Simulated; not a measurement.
# Tm2Ga6HfAu, PBE: a self-consistent calculation at fixed positions

Program: an electronic-structure code (development build), plane waves with its own PAW datasets. The cell is a stack of two films. It was generated, and needn't be a real material.

## Input

Lengths are in Å, energies in eV and positions fractional. Keys for the starting density, mixing and convergence are left out.

```yaml
crystal:
  lattice:
    - [3.671116, 0.045451, -0.027496]
    - [-0.045451, -3.87103, 0.03721]
    - [-0.09705, -0.131335, 13.818051]
  atoms:
    - { symbol: Tm, position: [0.903714, 0.304035, 0.292527] }
    - { symbol: Tm, position: [0.908228, 0.302689, 0.682505] }
    - { symbol: Ga, position: [0.416184, 0.810226, 0.296203] }
    - { symbol: Ga, position: [0.389963, 0.807068, 0.672623] }
    - { symbol: Ga, position: [0.363562, 0.29663, 0.099175] }
    - { symbol: Ga, position: [0.395854, 0.316749, 0.482419] }
    - { symbol: Ga, position: [0.893202, 0.812183, 0.091065] }
    - { symbol: Ga, position: [0.913759, 0.797677, 0.483309] }
    - { symbol: Hf, position: [0.994176, 0.12738, 0.938818] }
    - { symbol: Au, position: [0.48439, 0.649614, 0.843072] }
kpoints:
  mp_grid: { grid: [5, 5, 2], shift: [0.0, 0.0, 0.0] }
magnetization:
  spin_polarized: false
scf:
  occupations: { method: fermi_dirac }
  lower_state_search: "off"
hamiltonian:
  pseudopotentials: { kind: paw }
  xc: pbe
basis:
  ecutwfc: 420
```

## Result

- Free energy: -77391.8229 eV per cell, -7739.1823 eV per atom (its zero depends on the PAW datasets)
- Energy extrapolated to zero smearing: -77391.4347 eV per cell
- Valence electrons: 169
- k-points at the start of the run: 26
- Spin: not polarised

Electrons near each atom are the smooth valence density's integral over a sphere (radii in Å: Tm 1.40, Ga 1.40, Hf 1.40, Au 1.40). The spheres may overlap, only waves up to 11 Å⁻¹ are summed, and the values aren't ionic charges.

| Atom | Electrons |
|---|---|
| Tm 1 | 21.14 |
| Tm 2 | 21.11 |
| Ga 3 | 12.20 |
| Ga 4 | 12.40 |
| Ga 5 | 12.12 |
| Ga 6 | 12.03 |
| Ga 7 | 12.21 |
| Ga 8 | 12.04 |
| Hf 9 | 23.90 |
| Au 10 | 17.92 |

Long-wave Fourier components of the smooth valence density, as its integral over the cell times exp(-iG·r), in electrons:

| h k l | d, Å | Re | Im |
|---|---|---|---|
| 0 0 1 | 13.815 | 4.73 | 5.79 |
| 0 0 2 | 6.907 | -6.33 | 6.84 |
| 0 0 3 | 4.605 | 19.5 | 7.78 |
| 0 1 0 | 3.870 | 1.04 | -17.5 |
| 0 1 1 | 3.745 | 6.56 | -5.11 |
| 0 1 -1 | 3.708 | 16.1 | -1.30 |
| 1 0 0 | 3.670 | 20.4 | 5.06 |
| 1 0 -1 | 3.560 | 5.99 | 1.28 |
| 1 0 1 | 3.535 | 8.73 | -5.53 |
| 0 0 4 | 3.454 | 1.51 | 6.38 |
| 0 1 2 | 3.404 | 13.3 | 0.44 |
| 0 1 -2 | 3.349 | 17.6 | -2.34 |
| 1 0 -2 | 3.260 | 10.9 | -4.75 |
| 1 0 2 | 3.222 | 8.85 | -7.92 |

This state isn't known to be the ground state.
